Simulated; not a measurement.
# Zr4C2S2, a composed functional: a self-consistent calculation at fixed positions

Program: an electronic-structure code (development build), plane waves with its own PAW datasets. The cell is strained, with displaced atoms. It was generated, and needn't be a real material.

## Input

Lengths are in Å, energies in eV and positions fractional. Keys for the starting density, mixing and convergence are left out.

```yaml
crystal:
  lattice:
    - [1.66307, 2.905258, 0.076867]
    - [-1.650325, 2.8979, 0.011764]
    - [0.232156, 0.182474, 11.799319]
  atoms:
    - { symbol: Zr, position: [0.371884, 0.339447, 0.09578] }
    - { symbol: Zr, position: [0.651287, 0.671043, 0.599735] }
    - { symbol: Zr, position: [0.299887, 0.343711, 0.397243] }
    - { symbol: Zr, position: [0.678055, 0.699665, 0.901697] }
    - { symbol: C, position: [0.032216, 0.964618, 0.008072] }
    - { symbol: C, position: [0.993956, 0.969713, 0.494399] }
    - { symbol: S, position: [0.704265, 0.672128, 0.231238] }
    - { symbol: S, position: [0.381715, 0.313403, 0.739918] }
kpoints:
  mp_grid: { grid: [4, 4, 1], shift: [0, 0, 0] }
magnetization:
  spin_polarized: false
scf:
  occupations: { method: fermi_dirac, width: 0.0319 }
hamiltonian:
  pseudopotentials: { kind: paw }
  xc:
    exchange: pbe
    correlation: pbe
    exx: { coeff: 0.2, omega: 0.287 }
basis:
  ecutwfc: 420
```

## Result

The hybrid ran on the mesh above. Its free energy and density were then corrected to a 6×6×2 mesh, by adding the change that a PBE run showed between the two meshes.

- Free energy: -19059.1869 eV per cell, -2382.3984 eV per atom (its zero depends on the PAW datasets)
- Valence electrons: 68
- k-points at the start of the run: 10
- Spin: not polarised

Electrons near each atom are the smooth valence density's integral over a sphere (radii in Å: Zr 1.40, C 1.06, S 1.32). The spheres may overlap, only waves up to 11 Å⁻¹ are summed, and the values aren't ionic charges.

| Atom | Electrons |
|---|---|
| Zr 1 | 10.70 |
| Zr 2 | 10.46 |
| Zr 3 | 10.37 |
| Zr 4 | 10.35 |
| C 5 | 4.11 |
| C 6 | 4.03 |
| S 7 | 5.71 |
| S 8 | 5.71 |

Long-wave Fourier components of the smooth valence density, as the integral over the cell of the density times exp(-iG·r), in electrons:

| h k l | d, Å | Re | Im |
|---|---|---|---|
| 0 0 1 | 11.788 | 0.66 | -0.33 |
| 0 0 2 | 5.894 | 10.1 | -1.69 |
| 0 0 3 | 3.929 | 0.54 | -0.90 |
| 0 0 4 | 2.947 | -8.79 | 1.12 |
| 1 1 0 | 2.901 | -9.44 | 2.15 |
| 1 0 0 | 2.880 | -9.26 | 0.55 |
| 0 1 0 | 2.872 | -8.04 | 1.69 |
| 1 1 1 | 2.837 | 7.20 | 0.86 |
| 1 0 1 | 2.830 | -8.25 | -0.28 |
| 0 1 -1 | 2.802 | 7.54 | -0.40 |
| 1 1 -1 | 2.797 | -6.55 | 1.26 |
| 0 1 1 | 2.778 | -6.18 | 1.53 |
| 1 0 -1 | 2.767 | 5.77 | 2.41 |
| 1 0 2 | 2.640 | 3.98 | 2.03 |

This state isn't known to be the ground state.
